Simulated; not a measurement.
# Ir4, LDA with spin-orbit coupling: a self-consistent calculation at fixed positions

Program: an electronic-structure code (development build), plane waves with its own PAW datasets. The cell is a known structure type with other elements put in, at an estimated volume. It was generated, and needn't be a real material.

## Input

Lengths are in Å, energies in eV and positions fractional. Keys for the starting density, mixing and convergence are left out.

```yaml
crystal:
  lattice:
    - [2.09041048, 3.54071119, 0.0]
    - [2.09041048, -3.54071119, 0.0]
    - [0.0, 0.0, -4.18174567]
  atoms:
    - { symbol: Ir, position: [0.1549, 0.8451, 0.919], spin: 1, spin_axis: [0.0, 0.0, -1.0] }
    - { symbol: Ir, position: [0.3451, 0.6549, 0.419], spin: 1, spin_axis: [0.0, 0.0, -1.0] }
    - { symbol: Ir, position: [0.8451, 0.1549, 0.081], spin: 1, spin_axis: [0.0, 0.0, -1.0] }
    - { symbol: Ir, position: [0.6549, 0.3451, 0.581], spin: 1, spin_axis: [0.0, 0.0, -1.0] }
kpoints:
  mp_grid: { grid: [5, 5, 4], shift: [0.0, 0.0, 0.0] }
magnetization:
  noncollinear: true
  spin_orbit: true
scf:
  occupations: { method: fermi_dirac, width: 0.1034 }
hamiltonian:
  pseudopotentials: { kind: paw_fr }
  xc: lda
basis:
  ecutwfc: 420
```

## Result

- Free energy: -46772.7901 eV per cell, -11693.1975 eV per atom (its zero depends on the PAW datasets)
- Energy extrapolated to zero smearing: -46772.7313 eV per cell
- Valence electrons: 68
- k-points at the start of the run: 27
- Spin: spinor wavefunctions, with every site's spin moment under 0.01 μB

Electrons near each atom are the smooth valence density's integral over a sphere (radii in Å: Ir 1.40). The spheres may overlap, only waves up to 11 Å⁻¹ are summed, and the values aren't ionic charges.

| Atom | Electrons |
|---|---|
| Ir 1 | 16.59 |
| Ir 2 | 16.59 |
| Ir 3 | 16.59 |
| Ir 4 | 16.59 |

Long-wave Fourier components of the smooth valence density, as its integral over the cell times exp(-iG·r), in electrons:

| h k l | d, Å | Re | Im |
|---|---|---|---|
| 1 -1 0 | 3.541 | -16.7 | 0.00 |
| 0 1 1 | 2.728 | 17.5 | 0.00 |
| 0 1 -1 | 2.728 | 17.5 | 0.00 |
| 1 0 1 | 2.728 | 17.5 | 0.00 |
| 1 0 -1 | 2.728 | 17.5 | 0.00 |
| 1 -1 1 | 2.702 | 16.1 | 0.00 |
| 1 -1 -1 | 2.702 | -16.1 | 0.00 |
| 0 0 2 | 2.091 | 12.9 | 0.00 |
| 1 1 0 | 2.090 | 24.6 | 0.00 |
| 1 -2 1 | 1.845 | -16.4 | 0.00 |
| 1 -2 -1 | 1.845 | -16.4 | 0.00 |
| 2 -1 1 | 1.845 | -16.4 | 0.00 |
| 2 -1 -1 | 1.845 | -16.4 | 0.00 |
| 0 1 2 | 1.808 | -12.9 | 0.00 |

This state isn't known to be the ground state.
